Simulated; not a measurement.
# Pd2AsLu, PBE: a self-consistent calculation at fixed positions

Program: an electronic-structure code (development build), plane waves with its own PAW datasets. The cell is a known structure type with other elements put in, then strained and with its atoms displaced. It was generated, and needn't be a real material.

## Input

Lengths are in Å, energies in eV and positions fractional. Keys for the starting density, mixing and convergence are left out.

```yaml
crystal:
  lattice:
    - [-0.009182, 3.201821, 3.170644]
    - [3.275787, -0.098964, 3.260426]
    - [3.106941, 3.122758, 0.069882]
  atoms:
    - { symbol: Pd, position: [0.264074, 0.258959, 0.217678] }
    - { symbol: Pd, position: [0.74909, 0.737368, 0.761787] }
    - { symbol: As, position: [0.992459, 0.013531, 0.977806] }
    - { symbol: Lu, position: [0.507934, 0.504264, 0.498241] }
kpoints:
  mp_grid: { grid: [5, 5, 5], shift: [0.0, 0.0, 0.0] }
magnetization:
  spin_polarized: false
scf:
  occupations: { method: fermi_dirac }
  lower_state_search: "off"
hamiltonian:
  pseudopotentials: { kind: paw }
  xc: pbe
basis:
  ecutwfc: 420
```

## Result

- Free energy: -33536.7258 eV per cell, -8384.1815 eV per atom (its zero depends on the PAW datasets)
- Energy extrapolated to zero smearing: -33536.7059 eV per cell
- Valence electrons: 76
- k-points at the start of the run: 63
- Spin: not polarised

Electrons near each atom are the smooth valence density's integral over a sphere (radii in Å: Pd 1.40, As 1.40, Lu 1.40). The spheres may overlap, only waves up to 11 Å⁻¹ are summed, and the values aren't ionic charges.

| Atom | Electrons |
|---|---|
| Pd 1 | 17.50 |
| Pd 2 | 17.49 |
| As 3 | 14.15 |
| Lu 4 | 23.21 |

Long-wave Fourier components of the smooth valence density, as its integral over the cell times exp(-iG·r), in electrons:

| h k l | d, Å | Re | Im |
|---|---|---|---|
| 0 1 0 | 3.827 | -9.85 | -0.47 |
| 1 0 0 | 3.686 | -9.08 | 1.54 |
| 1 1 1 | 3.674 | -8.47 | 2.38 |
| 0 0 1 | 3.567 | -4.17 | 1.57 |
| 1 0 1 | 3.208 | 3.68 | 0.68 |
| 0 1 1 | 3.189 | 3.89 | -1.58 |
| 1 1 0 | 3.178 | 3.89 | -1.03 |
| 1 -1 0 | 2.327 | 40.8 | -0.22 |
| 1 2 1 | 2.309 | 40.4 | -0.34 |
| 0 1 -1 | 2.262 | 39.0 | -3.22 |
| 2 1 1 | 2.253 | 39.3 | -0.55 |
| 1 1 2 | 2.202 | 37.9 | 2.78 |
| 1 0 -1 | 2.197 | 37.9 | -3.31 |
| 0 2 1 | 1.982 | -5.41 | 0.31 |

This state isn't known to be the ground state.
